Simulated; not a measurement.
# NiO2H2S3, r2SCAN: a self-consistent calculation at fixed positions

Program: an electronic-structure code (development build), plane waves with its own PAW datasets. The system is an isolated atom, molecule or cluster in a periodic box.

## Input

Lengths are in Å, energies in eV and positions fractional. Keys for the starting density, mixing and convergence are left out.

```yaml
crystal:
  lattice:
    - [13.638999, 0.0, 0.0]
    - [0.0, 14.090279, 0.0]
    - [0.0, 0.0, 13.270922]
  atoms:
    - { symbol: Ni, position: [0.505803603, 0.496408202, 0.542261255], spin: 2 }
    - { symbol: O, position: [0.625304941, 0.473620775, 0.590853845] }
    - { symbol: H, position: [0.632806383, 0.406810947, 0.601584001] }
    - { symbol: O, position: [0.406305996, 0.523544877, 0.608515907] }
    - { symbol: H, position: [0.367193617, 0.46444155, 0.622622044] }
    - { symbol: S, position: [0.501981354, 0.524373896, 0.377377956] }
    - { symbol: S, position: [0.475765817, 0.355433242, 0.517731433] }
    - { symbol: S, position: [0.543827529, 0.644566758, 0.546258634] }
kpoints:
  mp_grid: { grid: [1, 1, 1], shift: [0.0, 0.0, 0.0] }
magnetization:
  spin_polarized: true
scf:
  occupations: { method: fermi_dirac }
hamiltonian:
  pseudopotentials: { kind: paw }
  xc: r2scan
basis:
  ecutwfc: 500
```

## Result

- Free energy: -9724.2262 eV per cell, -1215.5283 eV per atom (its zero depends on the PAW datasets)
- Energy extrapolated to zero smearing: -9724.1539 eV per cell
- Valence electrons: 50
- k-points at the start of the run: 1
- Spin: collinear
- Total spin moment of the cell: about 2.0 μB

Electrons near each atom are the smooth valence density's integral over a sphere (radii in Å: Ni 1.38, O 0.95, H 0.66, S 1.32). The spheres may overlap, only waves up to 11 Å⁻¹ are summed, and the values aren't ionic charges. The spin moments are the program's own, from other spheres that don't overlap.

| Atom | Electrons | Spin moment, μB |
|---|---|---|
| Ni 1 | 19.31 | 0.71 |
| O 2 | 5.81 | 0.07 |
| H 3 | 1.09 | 0.00 |
| O 4 | 5.85 | 0.09 |
| H 5 | 0.96 | 0.00 |
| S 6 | 4.94 | 0.38 |
| S 7 | 5.13 | -0.49 |
| S 8 | 4.95 | 0.66 |

Long-wave Fourier components of the smooth valence density, as its integral over the cell times exp(-iG·r), in electrons:

| h k l | d, Å | Re | Im |
|---|---|---|---|
| 0 1 0 | 14.090 | -44.0 | -0.28 |
| 1 0 0 | 13.639 | -45.0 | 2.35 |
| 0 0 1 | 13.271 | -43.4 | 11.0 |
| 1 1 0 | 9.800 | 39.0 | -1.87 |
| 1 -1 0 | 9.800 | 39.9 | -2.03 |
| 0 1 1 | 9.661 | 38.2 | -9.34 |
| 0 1 -1 | 9.661 | 37.6 | 10.5 |
| 1 0 1 | 9.511 | 38.7 | -11.2 |
| 1 0 -1 | 9.511 | 39.9 | 6.59 |
| 1 1 1 | 7.883 | -33.4 | 9.88 |
| 1 1 -1 | 7.883 | -34.0 | -6.84 |
| 1 -1 1 | 7.883 | -34.3 | 9.93 |
| 1 -1 -1 | 7.883 | -35.4 | -5.18 |
| 0 2 0 | 7.045 | 31.3 | 0.45 |

This state isn't known to be the ground state.
